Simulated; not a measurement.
# LaB6, PBE: a self-consistent calculation at fixed positions

Program: an electronic-structure code (development build), plane waves with its own PAW datasets. The cell is a known structure type with other elements put in, then strained and with its atoms displaced. It was generated, and needn't be a real material.

## Input

Lengths are in Å, energies in eV and positions fractional. Keys for the starting density, mixing and convergence are left out.

```yaml
crystal:
  lattice:
    - [4.141158, -0.044771, -0.086729]
    - [-0.044771, 4.264806, 0.035]
    - [-0.086729, 0.035, 4.162518]
  atoms:
    - { symbol: La, position: [0.493804, 0.48607, 0.488366] }
    - { symbol: B, position: [0.006538, 0.995288, 0.291201] }
    - { symbol: B, position: [0.986325, 0.027301, 0.698769] }
    - { symbol: B, position: [0.309497, 0.993939, 0.991503] }
    - { symbol: B, position: [0.705511, 0.01733, 9.9e-05] }
    - { symbol: B, position: [0.996482, 0.294623, 0.021338] }
    - { symbol: B, position: [0.989563, 0.705201, 0.990994] }
kpoints:
  mp_grid: { grid: [4, 4, 4], shift: [0.0, 0.5, 0.0] }
magnetization:
  spin_polarized: false
scf:
  occupations: { method: gaussian, width: 0.0261 }
  lower_state_search: "off"
hamiltonian:
  pseudopotentials: { kind: paw }
  xc: pbe
basis:
  ecutwfc: 420
```

## Result

- Free energy: -7189.0484 eV per cell, -1027.0069 eV per atom (its zero depends on the PAW datasets)
- Energy extrapolated to zero smearing: -7189.0484 eV per cell
- Valence electrons: 29
- k-points at the start of the run: 32
- Spin: not polarised

Electrons near each atom are the smooth valence density's integral over a sphere (radii in Å: La 1.40, B 1.15). The spheres may overlap, only waves up to 11 Å⁻¹ are summed, and the values aren't ionic charges.

| Atom | Electrons |
|---|---|
| La 1 | 8.19 |
| B 2 | 3.60 |
| B 3 | 3.48 |
| B 4 | 3.46 |
| B 5 | 3.71 |
| B 6 | 3.56 |
| B 7 | 3.38 |

Long-wave Fourier components of the smooth valence density, as its integral over the cell times exp(-iG·r), in electrons:

| h k l | d, Å | Re | Im |
|---|---|---|---|
| 0 1 0 | 4.264 | 0.81 | -1.02 |
| 0 0 1 | 4.159 | 0.79 | -0.55 |
| 1 0 0 | 4.138 | 0.66 | 0.10 |
| 0 1 1 | 3.001 | 5.18 | 0.67 |
| 1 -1 0 | 3.001 | 4.92 | 0.08 |
| 1 0 -1 | 2.996 | 5.12 | 0.22 |
| 0 1 -1 | 2.954 | 5.06 | -0.03 |
| 1 1 0 | 2.939 | 5.02 | 0.39 |
| 1 0 1 | 2.874 | 4.50 | 0.40 |
| 1 -1 -1 | 2.483 | -4.62 | 0.34 |
| 1 1 -1 | 2.421 | -4.14 | -0.04 |
| 1 -1 1 | 2.387 | -4.31 | -0.14 |
| 1 1 1 | 2.380 | -4.01 | -0.45 |
| 0 2 0 | 2.132 | 3.28 | 0.00 |

This state isn't known to be the ground state.
